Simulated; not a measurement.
# WB2, r2SCAN: a self-consistent calculation at fixed positions

Program: an electronic-structure code (development build), plane waves with its own PAW datasets. The cell is strained, with displaced atoms. It was generated, and needn't be a real material.

## Input

Lengths are in Å, energies in eV and positions fractional. Keys for the starting density, mixing and convergence are left out.

```yaml
crystal:
  lattice:
    - [3.043808, -0.013984, -0.028378]
    - [-1.534015, 2.642218, 0.018058]
    - [-0.02866, 0.004512, 3.035355]
  atoms:
    - { symbol: W, position: [0.95404, 0.949442, 0.05131] }
    - { symbol: B, position: [0.2929, 0.606054, 0.511095] }
    - { symbol: B, position: [0.625783, 0.350724, 0.517194] }
kpoints:
  mp_grid: { grid: [7, 7, 6], shift: [0.0, 0.0, 0.5] }
magnetization:
  spin_polarized: false
scf:
  occupations: { method: gaussian, width: 0.1557 }
  lower_state_search: "off"
hamiltonian:
  pseudopotentials: { kind: paw }
  xc: r2scan
basis:
  ecutwfc: 500
```

## Result

- Free energy: -10709.7565 eV per cell, -3569.9188 eV per atom (its zero depends on the PAW datasets)
- Energy extrapolated to zero smearing: -10709.7499 eV per cell
- Valence electrons: 20
- k-points at the start of the run: 147
- Spin: not polarised

Electrons near each atom are the smooth valence density's integral over a sphere (radii in Å: W 1.40, B 1.15). The spheres may overlap, only waves up to 11 Å⁻¹ are summed, and the values aren't ionic charges.

| Atom | Electrons |
|---|---|
| W 1 | 13.21 |
| B 2 | 3.82 |
| B 3 | 3.85 |

Long-wave Fourier components of the smooth valence density, as its integral over the cell times exp(-iG·r), in electrons:

| h k l | d, Å | Re | Im |
|---|---|---|---|
| 0 0 1 | 3.035 | 4.22 | -2.17 |
| 1 -1 0 | 2.646 | 5.73 | -0.28 |
| 0 1 0 | 2.635 | 4.31 | 1.77 |
| 1 0 0 | 2.625 | 4.86 | 1.50 |
| 1 -1 -1 | 2.012 | 4.00 | 1.20 |
| 1 0 -1 | 2.000 | 3.75 | 2.44 |
| 0 1 1 | 1.993 | 4.72 | 0.02 |
| 0 1 -1 | 1.987 | 3.86 | 2.47 |
| 1 -1 1 | 1.977 | 3.80 | -1.30 |
| 1 0 1 | 1.971 | 4.28 | -0.04 |
| 1 -2 0 | 1.528 | 1.88 | -0.61 |
| 2 -1 0 | 1.522 | 1.88 | 0.52 |
| 0 0 2 | 1.518 | 1.66 | -1.08 |
| 1 1 0 | 1.516 | 1.67 | 1.09 |

This state isn't known to be the ground state.
